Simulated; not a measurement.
# Cu3VSe4, a composed functional: a self-consistent calculation at fixed positions

Program: an electronic-structure code (development build), plane waves with its own PAW datasets. The cell is strained, with displaced atoms. It was generated, and needn't be a real material.

## Input

Lengths are in Å, energies in eV and positions fractional. Keys for the starting density, mixing and convergence are left out.

```yaml
crystal:
  lattice:
    - [5.358633, 0.011345, 0.006495]
    - [0.011345, 5.317521, 0.019477]
    - [0.006495, 0.019477, 5.389204]
  atoms:
    - { symbol: Cu, position: [0.004106, 0.505389, 0.504356] }
    - { symbol: Cu, position: [0.511745, 0.971933, 0.478583] }
    - { symbol: Cu, position: [0.500932, 0.505541, 0.015672] }
    - { symbol: V, position: [0.50518, 0.506943, 0.508791] }
    - { symbol: Se, position: [0.282653, 0.241356, 0.249158] }
    - { symbol: Se, position: [0.223236, 0.730794, 0.757417] }
    - { symbol: Se, position: [0.769704, 0.768182, 0.236819] }
    - { symbol: Se, position: [0.743403, 0.280419, 0.752998] }
kpoints:
  mp_grid: { grid: [2, 2, 2], shift: [0, 0, 0] }
magnetization:
  spin_polarized: false
scf:
  occupations: { method: fermi_dirac }
hamiltonian:
  pseudopotentials: { kind: paw }
  xc: { exchange: pbesol, correlation: pbesol, exx: { coeff: 0.08 } }
basis:
  ecutwfc: 420
```

## Result

The hybrid ran on the mesh above. Its free energy and density were then corrected to a 4×4×4 mesh, by adding the change that a PBEsol run showed between the two meshes.

- Free energy: -44380.6413 eV per cell, -5547.5802 eV per atom (its zero depends on the PAW datasets)
- Valence electrons: 134
- k-points at the start of the run: 8
- Spin: not polarised

Electrons near each atom are the smooth valence density's integral over a sphere (radii in Å: Cu 1.40, V 1.40, Se 1.40). The spheres may overlap, only waves up to 11 Å⁻¹ are summed, and the values aren't ionic charges.

| Atom | Electrons |
|---|---|
| Cu 1 | 19.10 |
| Cu 2 | 19.01 |
| Cu 3 | 19.13 |
| V 4 | 12.79 |
| Se 5 | 15.34 |
| Se 6 | 15.29 |
| Se 7 | 15.28 |
| Se 8 | 15.38 |

Long-wave Fourier components of the smooth valence density, as its integral over the cell times exp(-iG·r), in electrons:

| h k l | d, Å | Re | Im |
|---|---|---|---|
| 0 0 1 | 5.389 | -26.1 | -2.93 |
| 1 0 0 | 5.359 | -27.6 | 1.66 |
| 0 1 0 | 5.317 | -30.5 | 4.80 |
| 1 0 1 | 3.804 | -6.11 | 5.80 |
| 0 1 1 | 3.799 | -5.69 | -9.33 |
| 1 0 -1 | 3.795 | -6.33 | -6.52 |
| 1 1 0 | 3.783 | -6.38 | 4.37 |
| 0 1 -1 | 3.771 | -6.01 | 5.51 |
| 1 -1 0 | 3.767 | -5.86 | -2.32 |
| 1 1 1 | 3.106 | 37.8 | 44.9 |
| 1 -1 -1 | 3.092 | 34.7 | 39.8 |
| 1 1 -1 | 3.086 | 32.7 | -42.8 |
| 1 -1 1 | 3.082 | 36.0 | -46.1 |
| 0 0 2 | 2.695 | 8.02 | -1.11 |

This state isn't known to be the ground state.
